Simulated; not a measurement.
# MoO6CoSr2, a composed functional: a self-consistent calculation at fixed positions

Program: an electronic-structure code (development build), plane waves with its own PAW datasets. The cell is strained, with displaced atoms. It was generated, and needn't be a real material.

## Input

Lengths are in Å, energies in eV and positions fractional. Keys for the starting density, mixing and convergence are left out.

```yaml
crystal:
  lattice:
    - [-0.053535, 4.072866, 3.925756]
    - [3.866353, 0.015825, 3.856396]
    - [3.896811, 4.033964, -0.014632]
  atoms:
    - { symbol: Mo, position: [0.002086, 0.989363, 0.996203] }
    - { symbol: O, position: [0.750348, 0.250079, 0.242057] }
    - { symbol: O, position: [0.250279, 0.768069, 0.223837] }
    - { symbol: O, position: [0.281052, 0.754914, 0.72962] }
    - { symbol: O, position: [0.739325, 0.238827, 0.735561] }
    - { symbol: O, position: [0.2295, 0.264479, 0.753084] }
    - { symbol: O, position: [0.732952, 0.76084, 0.269958] }
    - { symbol: Co, position: [0.503236, 0.505171, 0.49509] }
    - { symbol: Sr, position: [0.23739, 0.226878, 0.280395] }
    - { symbol: Sr, position: [0.752609, 0.754483, 0.76695] }
kpoints:
  mp_grid: { grid: [4, 4, 4], shift: [0.5, 0.5, 0.5] }
magnetization:
  spin_polarized: false
scf:
  occupations: { method: fermi_dirac }
  lower_state_search: "off"
hamiltonian:
  pseudopotentials: { kind: paw }
  xc: { exchange: r2scan, correlation: pbe }
basis:
  ecutwfc: 500
```

## Result

- Free energy: -20627.4144 eV per cell, -2062.7414 eV per atom (its zero depends on the PAW datasets)
- Energy extrapolated to zero smearing: -20627.3172 eV per cell
- Valence electrons: 87
- k-points at the start of the run: 32
- Spin: not polarised

Electrons near each atom are the smooth valence density's integral over a sphere (radii in Å: Mo 1.40, O 0.95, Co 1.39, Sr 1.40). The spheres may overlap, only waves up to 11 Å⁻¹ are summed, and the values aren't ionic charges.

| Atom | Electrons |
|---|---|
| Mo 1 | 13.25 |
| O 2 | 5.74 |
| O 3 | 5.75 |
| O 4 | 5.77 |
| O 5 | 5.72 |
| O 6 | 5.74 |
| O 7 | 5.77 |
| Co 8 | 17.32 |
| Sr 9 | 8.02 |
| Sr 10 | 8.01 |

Long-wave Fourier components of the smooth valence density, as the integral over the cell of the density times exp(-iG·r), in electrons:

| h k l | d, Å | Re | Im |
|---|---|---|---|
| 1 0 0 | 4.623 | -4.90 | 0.32 |
| 0 0 1 | 4.564 | -5.44 | -0.03 |
| 1 1 1 | 4.538 | -5.18 | 0.98 |
| 0 1 0 | 4.514 | -2.12 | 1.12 |
| 1 0 1 | 4.045 | 21.7 | 0.42 |
| 0 1 1 | 3.908 | 21.3 | 0.69 |
| 1 1 0 | 3.897 | 21.3 | -2.77 |
| 2 1 1 | 2.826 | 18.9 | -3.58 |
| 1 -1 0 | 2.818 | 18.7 | 1.30 |
| 1 1 2 | 2.803 | 18.8 | -4.71 |
| 1 0 -1 | 2.790 | 18.9 | -0.21 |
| 0 1 -1 | 2.788 | 18.5 | 1.72 |
| 1 2 1 | 2.730 | 18.0 | 2.63 |
| 2 0 1 | 2.441 | -5.92 | 0.36 |

This state isn't known to be the ground state. Spin polarisation was switched off, and a magnetic state may lie much lower.
